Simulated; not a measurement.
# Ir2LiF6Ag3, PBE: a self-consistent calculation at fixed positions

Program: an electronic-structure code (development build), plane waves with its own PAW datasets. The cell is a known structure type with other elements put in, then strained and with its atoms displaced. It was generated, and needn't be a real material.

## Input

Lengths are in Å, energies in eV and positions fractional. Keys for the starting density, mixing and convergence are left out.

```yaml
crystal:
  lattice:
    - [2.683968, 4.918636, 0.018136]
    - [2.677117, -4.914678, -0.024405]
    - [1.832291, -0.027706, -6.62686]
  atoms:
    - { symbol: Ir, position: [0.278164, 0.634347, 0.036633] }
    - { symbol: Ir, position: [0.70204, 0.373923, 0.067813] }
    - { symbol: Li, position: [0.969126, 0.953642, 0.99433] }
    - { symbol: F, position: [0.451686, 0.460833, 0.839883] }
    - { symbol: F, position: [0.600486, 0.548687, 0.206163] }
    - { symbol: F, position: [0.780086, 0.130891, 0.844228] }
    - { symbol: F, position: [0.955881, 0.274435, 0.151062] }
    - { symbol: F, position: [0.249077, 0.978558, 0.176039] }
    - { symbol: F, position: [0.083001, 0.759666, 0.814081] }
    - { symbol: Ag, position: [0.862257, 0.207349, 0.54726] }
    - { symbol: Ag, position: [0.157827, 0.868801, 0.511789] }
    - { symbol: Ag, position: [0.507873, 0.504465, 0.525548] }
kpoints:
  mp_grid: { grid: [4, 4, 3], shift: [0.5, 0.0, 0.5] }
magnetization:
  spin_polarized: false
scf:
  occupations: { method: fermi_dirac }
  lower_state_search: "off"
hamiltonian:
  pseudopotentials: { kind: paw }
  xc: pbe
basis:
  ecutwfc: 420
```

## Result

- Free energy: -51683.4413 eV per cell, -4306.9534 eV per atom (its zero depends on the PAW datasets)
- Energy extrapolated to zero smearing: -51683.3318 eV per cell
- Valence electrons: 136
- k-points at the start of the run: 24
- Spin: not polarised

Electrons near each atom are the smooth valence density's integral over a sphere (radii in Å: Ir 1.40, Li 1.40, F 0.96, Ag 1.40). The spheres may overlap, only waves up to 11 Å⁻¹ are summed, and the values aren't ionic charges.

| Atom | Electrons |
|---|---|
| Ir 1 | 16.08 |
| Ir 2 | 16.63 |
| Li 3 | 3.02 |
| F 4 | 6.67 |
| F 5 | 6.94 |
| F 6 | 6.71 |
| F 7 | 6.90 |
| F 8 | 6.67 |
| F 9 | 6.72 |
| Ag 10 | 18.05 |
| Ag 11 | 18.03 |
| Ag 12 | 18.00 |

Long-wave Fourier components of the smooth valence density, as its integral over the cell times exp(-iG·r), in electrons:

| h k l | d, Å | Re | Im |
|---|---|---|---|
| 0 0 1 | 6.625 | -1.59 | -0.86 |
| 1 -1 0 | 4.917 | -7.20 | -7.03 |
| 1 0 0 | 4.580 | 0.78 | -0.18 |
| 0 1 0 | 4.566 | -18.9 | -5.28 |
| 0 1 1 | 4.270 | -14.8 | 5.56 |
| 1 0 1 | 4.261 | -6.30 | 4.59 |
| 1 -1 -1 | 3.965 | -6.86 | 2.10 |
| 1 -1 1 | 3.932 | -20.4 | 3.75 |
| 1 0 -1 | 3.413 | -2.05 | -3.19 |
| 0 1 -1 | 3.397 | -10.5 | -3.70 |
| 0 0 2 | 3.312 | 37.5 | -24.8 |
| 0 1 2 | 3.053 | -17.6 | 7.41 |
| 1 0 2 | 3.042 | 4.65 | -4.95 |
| 2 -1 0 | 2.772 | -41.2 | 2.72 |

This state isn't known to be the ground state.
